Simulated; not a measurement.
# ScAu, PBE: a self-consistent calculation at fixed positions

Program: an electronic-structure code (development build), plane waves with its own PAW datasets. The cell matches entry 1510291 of the Crystallography Open Database, at 1.033 times its volume per atom.

## Input

Lengths are in Å, energies in eV and positions fractional. Keys for the starting density, mixing and convergence are left out.

```yaml
crystal:
  lattice:
    - [3.406725, 0.0, 0.0]
    - [0.0, 3.406725, 0.0]
    - [0.0, 0.0, 3.406725]
  atoms:
    - { symbol: Sc, position: [0.5, 0.5, 0.5] }
    - { symbol: Au, position: [0.0, 0.0, 0.0] }
kpoints:
  mp_grid: { grid: [5, 5, 5], shift: [0.5, 0.5, 0.5] }
magnetization:
  spin_polarized: false
scf:
  occupations: { method: fermi_dirac }
  lower_state_search: "off"
hamiltonian:
  pseudopotentials: { kind: paw }
  xc: pbe
basis:
  ecutwfc: 420
```

## Result

- Free energy: -15286.7375 eV per cell, -7643.3687 eV per atom (its zero depends on the PAW datasets)
- Energy extrapolated to zero smearing: -15286.6957 eV per cell
- Valence electrons: 30
- k-points at the start of the run: 10
- Spin: not polarised

Electrons near each atom are the smooth valence density's integral over a sphere (radii in Å: Sc 1.40, Au 1.40). The spheres may overlap, only waves up to 11 Å⁻¹ are summed, and the values aren't ionic charges.

| Atom | Electrons |
|---|---|
| Sc 1 | 9.48 |
| Au 2 | 17.91 |

Long-wave Fourier components of the smooth valence density, as its integral over the cell times exp(-iG·r), in electrons:

| h k l | d, Å | Re | Im |
|---|---|---|---|
| 0 0 1 | 3.407 | 6.04 | 0.00 |
| 0 1 0 | 3.407 | 6.04 | 0.00 |
| 1 0 0 | 3.407 | 6.04 | 0.00 |
| 0 1 1 | 2.409 | 14.3 | 0.00 |
| 0 1 -1 | 2.409 | 14.3 | 0.00 |
| 1 0 1 | 2.409 | 14.3 | 0.00 |
| 1 0 -1 | 2.409 | 14.3 | 0.00 |
| 1 1 0 | 2.409 | 14.3 | 0.00 |
| 1 -1 0 | 2.409 | 14.3 | 0.00 |
| 1 1 1 | 1.967 | 2.73 | 0.00 |
| 1 1 -1 | 1.967 | 2.73 | 0.00 |
| 1 -1 1 | 1.967 | 2.73 | 0.00 |
| 1 -1 -1 | 1.967 | 2.73 | 0.00 |
| 0 0 2 | 1.703 | 8.27 | 0.00 |

This state isn't known to be the ground state.
